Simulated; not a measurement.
# CdNi3NPd6V2, a composed functional: a self-consistent calculation at fixed positions

Program: an electronic-structure code (development build), plane waves with its own PAW datasets. The cell is a stack of two films. It was generated, and needn't be a real material.

## Input

Lengths are in Å, energies in eV and positions fractional. Keys for the starting density, mixing and convergence are left out.

```yaml
crystal:
  lattice:
    - [3.849334, 0.009248, 0.005389]
    - [-0.009248, -3.827252, -0.012145]
    - [0.017602, 0.039667, 12.599931]
  atoms:
    - { symbol: Cd, position: [0.453887, 0.583109, 0.06464] }
    - { symbol: Ni, position: [0.974045, 0.043553, 0.06462] }
    - { symbol: Ni, position: [0.942852, 0.590356, 0.238801] }
    - { symbol: Ni, position: [0.475845, 0.047253, 0.231997] }
    - { symbol: "N", position: [0.96735, 0.070934, 0.227927] }
    - { symbol: Pd, position: [0.679203, 0.701239, 0.573456] }
    - { symbol: Pd, position: [0.211137, 0.161339, 0.883353] }
    - { symbol: Pd, position: [0.179529, 0.666385, 0.422283] }
    - { symbol: Pd, position: [0.660829, 0.178339, 0.7322] }
    - { symbol: Pd, position: [0.698038, 0.171094, 0.409363] }
    - { symbol: Pd, position: [0.183246, 0.703842, 0.723401] }
    - { symbol: V, position: [0.183906, 0.182913, 0.577112] }
    - { symbol: V, position: [0.654188, 0.676962, 0.89334] }
kpoints:
  mp_grid: { grid: [5, 5, 2], shift: [0.0, 0.5, 0.0] }
magnetization:
  spin_polarized: false
scf:
  occupations: { method: fermi_dirac }
  lower_state_search: "off"
hamiltonian:
  pseudopotentials: { kind: paw }
  xc: { exchange: { rpbe: 0.53, slater: 0.47 }, correlation: pbe }
basis:
  ecutwfc: 420
```

## Result

- Free energy: -73047.5078 eV per cell, -5619.0391 eV per atom (its zero depends on the PAW datasets)
- Energy extrapolated to zero smearing: -73047.2813 eV per cell
- Valence electrons: 213
- k-points at the start of the run: 26
- Spin: not polarised

Electrons near each atom are the smooth valence density's integral over a sphere (radii in Å: Cd 1.40, Ni 1.38, N 1.02, Pd 1.40, V 1.40). The spheres may overlap, only waves up to 11 Å⁻¹ are summed, and the values aren't ionic charges.

| Atom | Electrons |
|---|---|
| Cd 1 | 19.00 |
| Ni 2 | 17.60 |
| Ni 3 | 17.99 |
| Ni 4 | 17.99 |
| N 5 | 4.87 |
| Pd 6 | 17.45 |
| Pd 7 | 17.44 |
| Pd 8 | 17.35 |
| Pd 9 | 17.49 |
| Pd 10 | 17.31 |
| Pd 11 | 17.47 |
| V 12 | 12.09 |
| V 13 | 12.13 |

Long-wave Fourier components of the smooth valence density, as its integral over the cell times exp(-iG·r), in electrons:

| h k l | d, Å | Re | Im |
|---|---|---|---|
| 0 0 1 | 12.600 | -1.00 | -4.45 |
| 0 0 2 | 6.300 | -7.90 | -8.45 |
| 0 0 3 | 4.200 | -3.52 | -5.89 |
| 1 0 0 | 3.849 | -1.46 | -0.29 |
| 0 1 0 | 3.827 | 10.7 | 7.58 |
| 1 0 1 | 3.684 | 5.73 | -14.4 |
| 1 0 -1 | 3.679 | -9.03 | -0.51 |
| 0 1 -1 | 3.668 | 2.45 | -2.00 |
| 0 1 1 | 3.655 | 7.49 | -5.09 |
| 1 0 2 | 3.289 | 2.02 | -2.91 |
| 1 0 -2 | 3.281 | -5.18 | -3.15 |
| 0 1 -2 | 3.280 | -17.0 | 4.85 |
| 0 1 2 | 3.262 | 3.37 | 4.29 |
| 0 0 4 | 3.150 | 9.56 | 3.82 |

This state isn't known to be the ground state.
